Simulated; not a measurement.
# Al13P4, r2SCAN: a self-consistent calculation at fixed positions

Program: an electronic-structure code (development build), plane waves with its own PAW datasets. The system is an isolated atom, molecule or cluster in a periodic box.

## Input

Lengths are in Å, energies in eV and positions fractional. Keys for the starting density, mixing and convergence are left out.

```yaml
crystal:
  lattice:
    - [14.964255, 0.0, 0.0]
    - [0.0, 15.343315, 0.0]
    - [0.0, 0.0, 15.005162]
  atoms:
    - { symbol: Al, position: [0.405546184, 0.727360859, 0.479756717] }
    - { symbol: P, position: [0.483091018, 0.623355019, 0.408035665] }
    - { symbol: Al, position: [0.626418977, 0.672036538, 0.368135347] }
    - { symbol: Al, position: [0.408440038, 0.581535034, 0.278783269] }
    - { symbol: Al, position: [0.497827218, 0.651890842, 0.698665115] }
    - { symbol: P, position: [0.57541336, 0.541781258, 0.628478848] }
    - { symbol: Al, position: [0.716002307, 0.597346606, 0.592618821] }
    - { symbol: Al, position: [0.282386625, 0.558955166, 0.615640489] }
    - { symbol: P, position: [0.358455343, 0.448591142, 0.53889491] }
    - { symbol: Al, position: [0.502970662, 0.500563776, 0.502106941] }
    - { symbol: P, position: [0.580991401, 0.391674979, 0.43092398] }
    - { symbol: Al, position: [0.720454623, 0.443052011, 0.38946489] }
    - { symbol: Al, position: [0.279545377, 0.409184393, 0.410898835] }
    - { symbol: Al, position: [0.506404799, 0.347074206, 0.296912748] }
    - { symbol: Al, position: [0.589980812, 0.423448673, 0.721216731] }
    - { symbol: Al, position: [0.376794716, 0.330481626, 0.630381113] }
    - { symbol: Al, position: [0.594079271, 0.272639141, 0.524450693] }
kpoints:
  mp_grid: { grid: [1, 1, 1], shift: [0.0, 0.0, 0.0] }
magnetization:
  spin_polarized: false
scf:
  occupations: { method: fermi_dirac, width: 0.0333 }
  lower_state_search: "off"
hamiltonian:
  pseudopotentials: { kind: paw }
  xc: r2scan
basis:
  ecutwfc: 500
```

## Result

- Free energy: -10040.7118 eV per cell, -590.6301 eV per atom (its zero depends on the PAW datasets)
- Energy extrapolated to zero smearing: -10040.6352 eV per cell
- Valence electrons: 59
- k-points at the start of the run: 1
- Spin: not polarised

Electrons near each atom are the smooth valence density's integral over a sphere (radii in Å: Al 1.40, P 1.39). The spheres may overlap, only waves up to 11 Å⁻¹ are summed, and the values aren't ionic charges.

| Atom | Electrons |
|---|---|
| Al 1 | 1.82 |
| P 2 | 4.89 |
| Al 3 | 1.73 |
| Al 4 | 1.75 |
| Al 5 | 1.77 |
| P 6 | 4.93 |
| Al 7 | 1.75 |
| Al 8 | 1.74 |
| P 9 | 4.87 |
| Al 10 | 2.35 |
| P 11 | 4.87 |
| Al 12 | 1.76 |
| Al 13 | 1.75 |
| Al 14 | 1.70 |
| Al 15 | 1.78 |
| Al 16 | 1.78 |
| Al 17 | 1.77 |

Long-wave Fourier components of the smooth valence density, as its integral over the cell times exp(-iG·r), in electrons:

| h k l | d, Å | Re | Im |
|---|---|---|---|
| 0 1 0 | 15.343 | -40.6 | 0.31 |
| 0 0 1 | 15.005 | -40.0 | 0.26 |
| 1 0 0 | 14.964 | -40.0 | 0.37 |
| 0 1 1 | 10.728 | 27.1 | -0.72 |
| 0 1 -1 | 10.728 | 27.7 | 1.23 |
| 1 1 0 | 10.713 | 26.9 | -0.88 |
| 1 -1 0 | 10.713 | 26.6 | 0.70 |
| 1 0 1 | 10.596 | 26.7 | 0.39 |
| 1 0 -1 | 10.596 | 26.2 | 0.08 |
| 1 1 1 | 8.719 | -17.7 | -0.82 |
| 1 1 -1 | 8.719 | -17.4 | 0.51 |
| 1 -1 1 | 8.719 | -16.6 | 1.04 |
| 1 -1 -1 | 8.719 | -18.5 | -2.53 |
| 0 2 0 | 7.672 | 9.63 | 0.10 |

This state isn't known to be the ground state.
